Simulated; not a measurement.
# Nd4Sn2As10, r2SCAN: a self-consistent calculation at fixed positions

Program: an electronic-structure code (development build), plane waves with its own PAW datasets. The cell is a known structure type with other elements put in, at an estimated volume. It was generated, and needn't be a real material.

## Input

Lengths are in Å, energies in eV and positions fractional. Keys for the starting density, mixing and convergence are left out.

```yaml
crystal:
  lattice:
    - [7.808792, 0.0, 0.0]
    - [0.0, 11.27096, 0.0]
    - [0.0, 0.0, 3.94574]
  atoms:
    - { symbol: Nd, position: [0.43909, 0.16988, 0.5] }
    - { symbol: Nd, position: [0.56091, 0.83012, 0.5] }
    - { symbol: Nd, position: [0.93909, 0.33012, 0.5] }
    - { symbol: Nd, position: [0.06091, 0.66988, 0.5] }
    - { symbol: Sn, position: [0.0, 0.0, 0.0] }
    - { symbol: Sn, position: [0.5, 0.5, 0.0] }
    - { symbol: As, position: [0.8162, 0.0772, 0.5] }
    - { symbol: As, position: [0.1838, 0.9228, 0.5] }
    - { symbol: As, position: [0.3162, 0.4228, 0.5] }
    - { symbol: As, position: [0.6838, 0.5772, 0.5] }
    - { symbol: As, position: [0.1544, 0.20048, 0.0] }
    - { symbol: As, position: [0.8456, 0.79952, 0.0] }
    - { symbol: As, position: [0.6544, 0.29952, 0.0] }
    - { symbol: As, position: [0.3456, 0.70048, 0.0] }
    - { symbol: As, position: [0.5, 0.0, 0.0] }
    - { symbol: As, position: [0.0, 0.5, 0.0] }
kpoints:
  mp_grid: { grid: [3, 2, 5], shift: [0.0, 0.5, 0.0] }
magnetization:
  spin_polarized: false
scf:
  occupations: { method: fermi_dirac }
  lower_state_search: standard
hamiltonian:
  pseudopotentials: { kind: paw }
  xc: r2scan
basis:
  ecutwfc: 500
```

## Result

- Free energy: -90102.5105 eV per cell, -5631.4069 eV per atom (its zero depends on the PAW datasets)
- Energy extrapolated to zero smearing: -90101.9157 eV per cell
- Valence electrons: 234
- k-points at the start of the run: 15 (the crystal's symmetry wasn't imposed)
- Spin: not polarised

Electrons near each atom are the smooth valence density's integral over a sphere (radii in Å: Nd 1.40, Sn 1.40, As 1.40). The spheres may overlap, only waves up to 11 Å⁻¹ are summed, and the values aren't ionic charges.

| Atom | Electrons |
|---|---|
| Nd 1 | 11.59 |
| Nd 2 | 11.59 |
| Nd 3 | 11.59 |
| Nd 4 | 11.59 |
| Sn 5 | 12.54 |
| Sn 6 | 12.54 |
| As 7 | 14.10 |
| As 8 | 14.10 |
| As 9 | 14.10 |
| As 10 | 14.10 |
| As 11 | 14.16 |
| As 12 | 14.16 |
| As 13 | 14.16 |
| As 14 | 14.16 |
| As 15 | 14.16 |
| As 16 | 14.16 |

Long-wave Fourier components of the smooth valence density, as its integral over the cell times exp(-iG·r), in electrons:

| h k l | d, Å | Re | Im |
|---|---|---|---|
| 1 1 0 | 6.419 | 5.20 | 0.00 |
| 1 -1 0 | 6.419 | 5.20 | 0.00 |
| 0 2 0 | 5.636 | 13.1 | 0.00 |
| 1 2 0 | 4.570 | 1.24 | 0.00 |
| 1 -2 0 | 4.570 | -1.24 | 0.00 |
| 0 0 1 | 3.946 | 8.68 | 0.00 |
| 2 0 0 | 3.904 | 19.7 | 0.00 |
| 2 1 0 | 3.689 | -4.95 | 0.00 |
| 2 -1 0 | 3.689 | 4.95 | 0.00 |
| 1 3 0 | 3.385 | 6.21 | 0.00 |
| 1 -3 0 | 3.385 | 6.21 | 0.00 |
| 1 1 1 | 3.361 | 1.52 | 0.00 |
| 1 1 -1 | 3.361 | 1.47 | 0.00 |
| 1 -1 1 | 3.361 | 1.47 | 0.00 |

This state isn't known to be the ground state.
